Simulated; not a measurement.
# In2Co3S2, PBE with spin-orbit coupling: a self-consistent calculation at fixed positions

Program: an electronic-structure code (development build), plane waves with its own PAW datasets. The cell matches entry 7221270 of the Crystallography Open Database, at 0.999 times its volume per atom.

## Input

Lengths are in Å, energies in eV and positions fractional. Keys for the starting density, mixing and convergence are left out.

```yaml
crystal:
  lattice:
    - [0.0, -3.036849, 4.361962]
    - [2.572294, -1.614224, -4.361962]
    - [2.918744, 1.614224, 4.361962]
  atoms:
    - { symbol: In, position: [0.0, 0.0, 0.0] }
    - { symbol: Co, position: [0.0, 0.5, 0.5], spin: 3, spin_axis: [0.15288, -0.17169, -0.97322] }
    - { symbol: Co, position: [0.5, 0.0, 0.5], spin: 3, spin_axis: [0.15288, -0.17169, -0.97322] }
    - { symbol: Co, position: [0.0, 0.0, 0.5], spin: 3, spin_axis: [0.15288, -0.17169, -0.97322] }
    - { symbol: S, position: [0.721, 0.279, 0.837] }
    - { symbol: S, position: [0.279, 0.721, 0.163] }
    - { symbol: In, position: [0.5, 0.5, 0.5] }
kpoints:
  mp_grid: { grid: [4, 4, 4], shift: [0.0, 0.0, 0.5] }
magnetization:
  noncollinear: true
  spin_orbit: true
scf:
  occupations: { method: gaussian, width: 0.117 }
hamiltonian:
  pseudopotentials: { kind: paw_fr }
  xc: pbe
basis:
  ecutwfc: 420
```

## Result

- Free energy: -28385.1239 eV per cell, -4055.0177 eV per atom (its zero depends on the PAW datasets)
- Energy extrapolated to zero smearing: -28385.1062 eV per cell
- Valence electrons: 89
- k-points at the start of the run: 32
- Spin: spinor wavefunctions
- Total spin moment of the cell: about (0.1, -0.1, -0.6) μB

Electrons near each atom are the smooth valence density's integral over a sphere (radii in Å: In 1.40, Co 1.39, S 1.32). The spheres may overlap, only waves up to 11 Å⁻¹ are summed, and the values aren't ionic charges. The spin moments are the program's own, under a smooth weight round each atom that overlaps its neighbours', so an atom can show some of a neighbour's spin and they needn't add up to the total.

| Atom | Electrons | Spin moment (x, y, z), μB |
|---|---|---|
| In 1 | 11.45 | 0.00, 0.00, 0.00 |
| Co 2 | 17.15 | 0.02, -0.03, -0.17 |
| Co 3 | 17.15 | 0.03, -0.03, -0.17 |
| Co 4 | 17.15 | 0.04, -0.02, -0.17 |
| S 5 | 5.59 | 0.00, 0.00, -0.01 |
| S 6 | 5.59 | 0.00, 0.00, -0.01 |
| In 7 | 11.57 | 0.00, 0.00, 0.00 |

Long-wave Fourier components of the smooth valence density, as its integral over the cell times exp(-iG·r), in electrons:

| h k l | d, Å | Re | Im |
|---|---|---|---|
| 0 0 1 | 4.554 | -40.0 | 0.00 |
| 1 0 0 | 4.362 | 13.1 | 0.00 |
| 0 1 0 | 4.362 | 13.1 | 0.00 |
| 1 -1 1 | 4.362 | 13.1 | 0.00 |
| 0 1 -1 | 3.817 | -2.62 | 0.00 |
| 1 0 1 | 3.817 | -2.62 | 0.00 |
| 1 -1 0 | 3.817 | -2.62 | 0.00 |
| 1 0 -1 | 2.743 | 5.09 | 0.00 |
| 0 1 1 | 2.743 | 5.09 | 0.00 |
| 1 -1 2 | 2.743 | 5.09 | 0.00 |
| 1 1 0 | 2.658 | 5.67 | 0.00 |
| 2 -1 1 | 2.658 | 5.67 | 0.00 |
| 1 -2 1 | 2.658 | 5.67 | 0.00 |
| 0 1 -2 | 2.349 | 8.37 | 0.00 |

This state isn't known to be the ground state.
